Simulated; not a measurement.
# SrSnHGa, PBE with spin-orbit coupling: a self-consistent calculation at fixed positions

Program: an electronic-structure code (development build), plane waves with its own PAW datasets. The cell is strained, with displaced atoms. It was generated, and needn't be a real material.

## Input

Lengths are in Å, energies in eV and positions fractional. Keys for the starting density, mixing and convergence are left out.

```yaml
crystal:
  lattice:
    - [4.454357, -0.018169, -0.016365]
    - [-2.242914, 3.869967, 0.02023]
    - [-0.018951, 0.016109, 5.184252]
  atoms:
    - { symbol: Sr, position: [0.985887, 0.972659, 0.968844] }
    - { symbol: Sn, position: [0.382195, 0.684465, 0.448338] }
    - { symbol: H, position: [0.662089, 0.336864, 0.913709] }
    - { symbol: Ga, position: [0.644402, 0.326995, 0.614003] }
kpoints:
  mp_grid: { grid: [5, 5, 4], shift: [0.5, 0.0, 0.5] }
magnetization:
  noncollinear: true
  spin_orbit: true
scf:
  occupations: { method: fermi_dirac, width: 0.0136 }
hamiltonian:
  pseudopotentials: { kind: paw_fr }
  xc: pbe
basis:
  ecutwfc: 420
```

## Result

- Free energy: -13371.5859 eV per cell, -3342.8965 eV per atom (its zero depends on the PAW datasets)
- Energy extrapolated to zero smearing: -13371.5859 eV per cell
- Valence electrons: 38
- k-points at the start of the run: 50
- Spin: spinor wavefunctions, with every site's spin moment under 0.01 μB

Electrons near each atom are the smooth valence density's integral over a sphere (radii in Å: Sr 1.40, Sn 1.40, H 0.66, Ga 1.40). The spheres may overlap, only waves up to 11 Å⁻¹ are summed, and the values aren't ionic charges.

| Atom | Electrons |
|---|---|
| Sr 1 | 8.04 |
| Sn 2 | 12.38 |
| H 3 | 0.72 |
| Ga 4 | 12.32 |

Long-wave Fourier components of the smooth valence density, as its integral over the cell times exp(-iG·r), in electrons:

| h k l | d, Å | Re | Im |
|---|---|---|---|
| 0 0 1 | 5.184 | -11.5 | 5.65 |
| 1 -1 0 | 3.872 | -1.93 | -1.17 |
| 0 1 0 | 3.861 | -3.37 | 0.34 |
| 1 0 0 | 3.845 | -8.15 | 2.62 |
| 1 -1 -1 | 3.116 | 1.32 | -1.28 |
| 0 1 1 | 3.106 | 18.8 | -1.84 |
| 1 0 -1 | 3.093 | 21.4 | 1.79 |
| 1 -1 1 | 3.088 | 18.3 | -2.93 |
| 0 1 -1 | 3.087 | 2.68 | 0.19 |
| 1 0 1 | 3.083 | 7.42 | -0.21 |
| 0 0 2 | 2.592 | 10.6 | -2.01 |
| 1 -2 0 | 2.236 | 16.8 | -0.75 |
| 2 -1 0 | 2.227 | 16.0 | -1.03 |
| 1 1 0 | 2.221 | 16.1 | -0.34 |

This state isn't known to be the ground state.
